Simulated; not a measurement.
# As4S8Na4, a composed functional: a self-consistent calculation at fixed positions

Program: an electronic-structure code (development build), plane waves with its own PAW datasets. The cell is disordered. It was generated, and needn't be a real material.

## Input

Lengths are in Å, energies in eV and positions fractional. Keys for the starting density, mixing and convergence are left out.

```yaml
crystal:
  lattice:
    - [8.325917, 0.682155, -0.40491]
    - [0.601175, 6.982381, -0.934387]
    - [-0.123478, -1.337711, 6.691929]
  atoms:
    - { symbol: As, position: [0.638958, 0.83194, 0.218665] }
    - { symbol: As, position: [0.203887, 0.910738, 0.017735] }
    - { symbol: As, position: [0.514134, 0.502417, 0.548535] }
    - { symbol: As, position: [0.241794, 0.175704, 0.460596] }
    - { symbol: S, position: [0.115713, 0.22016, 0.862141] }
    - { symbol: S, position: [0.471508, 0.182547, 0.217969] }
    - { symbol: S, position: [0.727354, 0.753061, 0.570862] }
    - { symbol: S, position: [0.345757, 0.880499, 0.662738] }
    - { symbol: Na, position: [0.199907, 0.536231, 0.276849] }
    - { symbol: Na, position: [0.934836, 0.63759, 0.899408] }
    - { symbol: Na, position: [0.896862, 0.10499, 0.317723] }
    - { symbol: Na, position: [0.53179, 0.438917, 0.974935] }
    - { symbol: S, position: [0.019422, 0.885698, 0.624978] }
    - { symbol: S, position: [0.684536, 0.011285, 0.932426] }
    - { symbol: S, position: [0.547429, 0.091811, 0.588153] }
    - { symbol: S, position: [0.843913, 0.498271, 0.23579] }
kpoints:
  mp_grid: { grid: [3, 3, 3], shift: [0.5, 0.5, 0.0] }
magnetization:
  spin_polarized: false
scf:
  occupations: { method: fermi_dirac }
  lower_state_search: "off"
hamiltonian:
  pseudopotentials: { kind: paw }
  xc: { exchange: { rpw86: 0.27, slater: 0.73 }, correlation: pbe }
basis:
  ecutwfc: 420
```

## Result

- Free energy: -31931.3445 eV per cell, -1995.7090 eV per atom (its zero depends on the PAW datasets)
- Energy extrapolated to zero smearing: -31931.1688 eV per cell
- Valence electrons: 144
- k-points at the start of the run: 14
- Spin: not polarised

Electrons near each atom are the smooth valence density's integral over a sphere (radii in Å: As 1.40, S 1.32, Na 1.40). The spheres may overlap, only waves up to 11 Å⁻¹ are summed, and the values aren't ionic charges.

| Atom | Electrons |
|---|---|
| As 1 | 13.72 |
| As 2 | 13.59 |
| As 3 | 13.65 |
| As 4 | 13.65 |
| S 5 | 4.99 |
| S 6 | 5.11 |
| S 7 | 5.08 |
| S 8 | 4.99 |
| Na 9 | 8.23 |
| Na 10 | 8.24 |
| Na 11 | 8.24 |
| Na 12 | 8.25 |
| S 13 | 4.98 |
| S 14 | 5.06 |
| S 15 | 5.08 |
| S 16 | 5.07 |

Long-wave Fourier components of the smooth valence density, as the integral over the cell of the density times exp(-iG·r), in electrons:

| h k l | d, Å | Re | Im |
|---|---|---|---|
| 1 0 0 | 8.236 | -13.4 | -6.66 |
| 0 1 0 | 6.607 | 11.1 | 6.11 |
| 0 0 1 | 6.453 | -5.55 | -14.9 |
| 1 1 0 | 5.591 | -5.73 | -4.68 |
| 0 1 -1 | 5.583 | 6.38 | 15.9 |
| 1 0 -1 | 5.149 | 6.76 | 3.00 |
| 1 0 1 | 5.013 | 15.0 | 4.34 |
| 1 1 -1 | 4.993 | 1.99 | -9.39 |
| 1 -1 0 | 4.806 | 23.8 | -9.78 |
| 1 -1 1 | 4.323 | -1.16 | -8.99 |
| 2 0 0 | 4.118 | -2.25 | -18.2 |
| 0 1 1 | 4.024 | 0.84 | 9.96 |
| 2 1 0 | 3.765 | -15.1 | -10.6 |
| 1 1 1 | 3.730 | 5.77 | 10.1 |

This state isn't known to be the ground state.
